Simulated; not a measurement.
# BaTiO3, a composed functional: a self-consistent calculation at fixed positions

Program: an electronic-structure code (development build), plane waves with its own PAW datasets. The cell is disordered. It was generated, and needn't be a real material.

## Input

Lengths are in Å, energies in eV and positions fractional. Keys for the starting density, mixing and convergence are left out.

```yaml
crystal:
  lattice:
    - [3.131591, 0.346519, 1.346169]
    - [-0.530614, 4.350782, -0.528116]
    - [-0.888179, -0.434704, 4.354072]
  atoms:
    - { symbol: Ba, position: [0.879256, 0.592358, 0.527582] }
    - { symbol: Ti, position: [0.234462, 0.159706, 0.828089] }
    - { symbol: O, position: [0.500086, 0.754444, 0.145821] }
    - { symbol: O, position: [0.669701, 0.29422, 0.083819] }
    - { symbol: O, position: [0.946909, 0.043734, 0.269871] }
kpoints:
  mp_grid: { grid: [5, 4, 4], shift: [0.0, 0.5, 0.5] }
magnetization:
  spin_polarized: false
scf:
  occupations: { method: methfessel_paxton, width: 0.2745 }
  lower_state_search: "off"
hamiltonian:
  pseudopotentials: { kind: paw }
  xc: { exchange: pbe, correlation: pbe }
basis:
  ecutwfc: 420
```

## Result

- Free energy: -10146.1108 eV per cell, -2029.2222 eV per atom (its zero depends on the PAW datasets)
- Energy extrapolated to zero smearing: -10146.1081 eV per cell
- Valence electrons: 40
- k-points at the start of the run: 40
- Spin: not polarised

Electrons near each atom are the smooth valence density's integral over a sphere (radii in Å: Ba 1.40, Ti 1.40, O 0.95). The spheres may overlap, only waves up to 11 Å⁻¹ are summed, and the values aren't ionic charges.

| Atom | Electrons |
|---|---|
| Ba 1 | 7.66 |
| Ti 2 | 10.95 |
| O 3 | 5.44 |
| O 4 | 5.60 |
| O 5 | 5.53 |

Long-wave Fourier components of the smooth valence density, as its integral over the cell times exp(-iG·r), in electrons:

| h k l | d, Å | Re | Im |
|---|---|---|---|
| 0 1 0 | 4.334 | 3.76 | -5.63 |
| 0 0 1 | 4.310 | 5.76 | -3.08 |
| 0 1 -1 | 3.378 | -1.86 | -5.41 |
| 1 0 0 | 3.362 | 1.29 | 0.71 |
| 1 0 1 | 2.925 | 2.03 | -1.01 |
| 0 1 1 | 2.812 | 7.78 | -5.95 |
| 1 -1 0 | 2.685 | 5.65 | -2.11 |
| 1 1 0 | 2.629 | 0.17 | -7.44 |
| 1 -1 1 | 2.602 | 7.35 | 3.91 |
| 1 0 -1 | 2.442 | -13.5 | -2.78 |
| 1 1 1 | 2.279 | 2.88 | -12.2 |
| 1 1 -1 | 2.211 | 0.77 | 6.29 |
| 0 2 0 | 2.167 | -5.13 | -5.90 |
| 0 0 2 | 2.155 | -4.03 | -1.04 |

This state isn't known to be the ground state.
